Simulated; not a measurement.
# BaSi6, PBE: a self-consistent calculation at fixed positions

Program: an electronic-structure code (development build), plane waves with its own PAW datasets. The cell is a known structure type with other elements put in, at an estimated volume. It was generated, and needn't be a real material.

## Input

Lengths are in Å, energies in eV and positions fractional. Keys for the starting density, mixing and convergence are left out.

```yaml
crystal:
  lattice:
    - [5.115507, 0.0, 0.0]
    - [0.0, 5.115507, 0.0]
    - [0.0, 0.0, 5.115507]
  atoms:
    - { symbol: Ba, position: [0.0, 0.0, 0.0] }
    - { symbol: Si, position: [0.207, 0.5, 0.5] }
    - { symbol: Si, position: [0.5, 0.207, 0.5] }
    - { symbol: Si, position: [0.793, 0.5, 0.5] }
    - { symbol: Si, position: [0.5, 0.793, 0.5] }
    - { symbol: Si, position: [0.5, 0.5, 0.207] }
    - { symbol: Si, position: [0.5, 0.5, 0.793] }
kpoints:
  mp_grid: { grid: [4, 4, 4], shift: [0.5, 0.5, 0.5] }
magnetization:
  spin_polarized: false
scf:
  occupations: { method: fermi_dirac }
  lower_state_search: "off"
hamiltonian:
  pseudopotentials: { kind: paw }
  xc: pbe
basis:
  ecutwfc: 420
```

## Result

- Free energy: -9754.9361 eV per cell, -1393.5623 eV per atom (its zero depends on the PAW datasets)
- Energy extrapolated to zero smearing: -9754.8876 eV per cell
- Valence electrons: 34
- k-points at the start of the run: 4
- Spin: not polarised

Electrons near each atom are the smooth valence density's integral over a sphere (radii in Å: Ba 1.40, Si 1.40). The spheres may overlap, only waves up to 11 Å⁻¹ are summed, and the values aren't ionic charges.

| Atom | Electrons |
|---|---|
| Ba 1 | 7.34 |
| Si 2 | 4.64 |
| Si 3 | 4.64 |
| Si 4 | 4.64 |
| Si 5 | 4.64 |
| Si 6 | 4.64 |
| Si 7 | 4.64 |

Long-wave Fourier components of the smooth valence density, as its integral over the cell times exp(-iG·r), in electrons:

| h k l | d, Å | Re | Im |
|---|---|---|---|
| 0 0 1 | 5.115 | -2.64 | 0.00 |
| 0 1 0 | 5.115 | -2.64 | 0.00 |
| 1 0 0 | 5.115 | -2.64 | 0.00 |
| 0 1 1 | 3.617 | 6.18 | 0.00 |
| 0 1 -1 | 3.617 | 6.18 | 0.00 |
| 1 0 1 | 3.617 | 6.18 | 0.00 |
| 1 0 -1 | 3.617 | 6.18 | 0.00 |
| 1 1 0 | 3.617 | 6.18 | 0.00 |
| 1 -1 0 | 3.617 | 6.18 | 0.00 |
| 1 1 1 | 2.953 | 4.80 | 0.00 |
| 1 1 -1 | 2.953 | 4.80 | 0.00 |
| 1 -1 1 | 2.953 | 4.80 | 0.00 |
| 1 -1 -1 | 2.953 | 4.80 | 0.00 |
| 0 0 2 | 2.558 | 4.05 | 0.00 |

This state isn't known to be the ground state.
